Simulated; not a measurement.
# TeB2Cl6, a composed functional: a self-consistent calculation at fixed positions

Program: an electronic-structure code (development build), plane waves with its own PAW datasets. The cell is a known structure type with other elements put in, at an estimated volume. It was generated, and needn't be a real material.

## Input

Lengths are in Å, energies in eV and positions fractional. Keys for the starting density, mixing and convergence are left out.

```yaml
crystal:
  lattice:
    - [0.0, 4.736115, 4.736115]
    - [4.736115, 0.0, 4.736115]
    - [4.736115, 4.736115, 0.0]
  atoms:
    - { symbol: Te, position: [0.0, 0.0, 0.0] }
    - { symbol: B, position: [0.25, 0.25, 0.25] }
    - { symbol: B, position: [0.75, 0.75, 0.75] }
    - { symbol: Cl, position: [0.755, 0.245, 0.245] }
    - { symbol: Cl, position: [0.245, 0.755, 0.245] }
    - { symbol: Cl, position: [0.245, 0.755, 0.755] }
    - { symbol: Cl, position: [0.755, 0.245, 0.755] }
    - { symbol: Cl, position: [0.245, 0.245, 0.755] }
    - { symbol: Cl, position: [0.755, 0.755, 0.245] }
kpoints:
  mp_grid: { grid: [2, 2, 2], shift: [0, 0, 0] }
magnetization:
  spin_polarized: false
scf:
  occupations: { method: fermi_dirac }
hamiltonian:
  pseudopotentials: { kind: paw }
  xc:
    exchange: pbe
    correlation: pbe
    exx: { coeff: 0.122, omega: 0.303 }
basis:
  ecutwfc: 420
```

## Result

The hybrid ran on the mesh above. Its free energy and density were then corrected to a 4×4×4 mesh, by adding the change that a PBE run showed between the two meshes.

- Free energy: -13764.9275 eV per cell, -1529.4364 eV per atom (its zero depends on the PAW datasets)
- Valence electrons: 64
- k-points at the start of the run: 3
- Spin: not polarised

Electrons near each atom are the smooth valence density's integral over a sphere (radii in Å: Te 1.40, B 1.15, Cl 1.28). The spheres may overlap, only waves up to 11 Å⁻¹ are summed, and the values aren't ionic charges.

| Atom | Electrons |
|---|---|
| Te 1 | 14.50 |
| B 2 | 1.69 |
| B 3 | 1.69 |
| Cl 4 | 6.28 |
| Cl 5 | 6.28 |
| Cl 6 | 6.28 |
| Cl 7 | 6.28 |
| Cl 8 | 6.28 |
| Cl 9 | 6.28 |

Long-wave Fourier components of the smooth valence density, as its integral over the cell times exp(-iG·r), in electrons:

| h k l | d, Å | Re | Im |
|---|---|---|---|
| 0 0 1 | 5.469 | 14.1 | 0.00 |
| 0 1 0 | 5.469 | 14.1 | 0.00 |
| 1 0 0 | 5.469 | 14.1 | 0.00 |
| 1 1 1 | 5.469 | 14.1 | 0.00 |
| 0 1 1 | 4.736 | 19.2 | 0.00 |
| 1 0 1 | 4.736 | 19.2 | 0.00 |
| 1 1 0 | 4.736 | 19.2 | 0.00 |
| 1 2 1 | 3.349 | 4.35 | 0.00 |
| 2 1 1 | 3.349 | 4.35 | 0.00 |
| 0 1 -1 | 3.349 | 4.35 | 0.00 |
| 1 0 -1 | 3.349 | 4.35 | 0.00 |
| 1 1 2 | 3.349 | 4.35 | 0.00 |
| 1 -1 0 | 3.349 | 4.35 | 0.00 |
| 0 1 2 | 2.856 | 8.62 | 0.00 |

This state isn't known to be the ground state.
